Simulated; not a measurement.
# C2CuRb, B3LYP: a self-consistent calculation at fixed positions

Program: an electronic-structure code (development build), plane waves with its own PAW datasets. The cell is strained, with displaced atoms. It was generated, and needn't be a real material.

## Input

Lengths are in Å, energies in eV and positions fractional. Keys for the starting density, mixing and convergence are left out.

```yaml
crystal:
  lattice:
    - [4.468975, -0.050702, 0.062552]
    - [-0.050702, 4.525157, 0.024227]
    - [0.068957, 0.026707, 4.805855]
  atoms:
    - { symbol: C, position: [0.975344, 0.987165, 0.365415] }
    - { symbol: C, position: [0.992302, 0.993223, 0.61072] }
    - { symbol: Cu, position: [0.992088, 0.997949, 0.985642], spin: 1.0 }
    - { symbol: Rb, position: [0.529712, 0.529396, 0.500347] }
kpoints:
  mp_grid: { grid: [2, 2, 2], shift: [0, 0, 0] }
magnetization:
  spin_polarized: true
scf:
  occupations: { method: gaussian, width: 0.0469 }
hamiltonian:
  pseudopotentials: { kind: paw }
  xc: b3lyp
basis:
  ecutwfc: 420
```

## Result

The hybrid ran on the mesh above. Its free energy and density were then corrected to a 4×4×4 mesh, by adding the change that a BLYP run showed between the two meshes.

- Free energy: -10414.8050 eV per cell, -2603.7012 eV per atom (its zero depends on the PAW datasets)
- Valence electrons: 36
- k-points at the start of the run: 8
- Spin: collinear, with every site's spin moment under 0.01 μB

Electrons near each atom are the smooth valence density's integral over a sphere (radii in Å: C 1.06, Cu 1.40, Rb 1.40). The spheres may overlap, only waves up to 11 Å⁻¹ are summed, and the values aren't ionic charges.

| Atom | Electrons |
|---|---|
| C 1 | 4.54 |
| C 2 | 4.56 |
| Cu 3 | 19.13 |
| Rb 4 | 7.47 |

Long-wave Fourier components of the smooth valence density, as its integral over the cell times exp(-iG·r), in electrons:

| h k l | d, Å | Re | Im |
|---|---|---|---|
| 0 0 1 | 4.804 | 5.66 | 1.18 |
| 0 1 0 | 4.524 | 17.3 | 1.74 |
| 1 0 0 | 4.467 | 17.2 | 2.61 |
| 1 0 1 | 3.319 | 16.2 | 0.62 |
| 0 1 1 | 3.312 | 16.1 | 0.20 |
| 0 1 -1 | 3.275 | 15.9 | -1.94 |
| 1 0 -1 | 3.226 | 15.7 | -1.54 |
| 1 -1 0 | 3.215 | 24.7 | 0.75 |
| 1 1 0 | 3.143 | 23.9 | 0.17 |
| 1 -1 1 | 2.688 | 7.26 | 1.44 |
| 1 1 1 | 2.664 | 7.65 | 2.74 |
| 1 -1 -1 | 2.657 | 7.17 | -0.63 |
| 1 1 -1 | 2.597 | 7.37 | 0.57 |
| 0 0 2 | 2.402 | 15.8 | 2.33 |

This state isn't known to be the ground state.
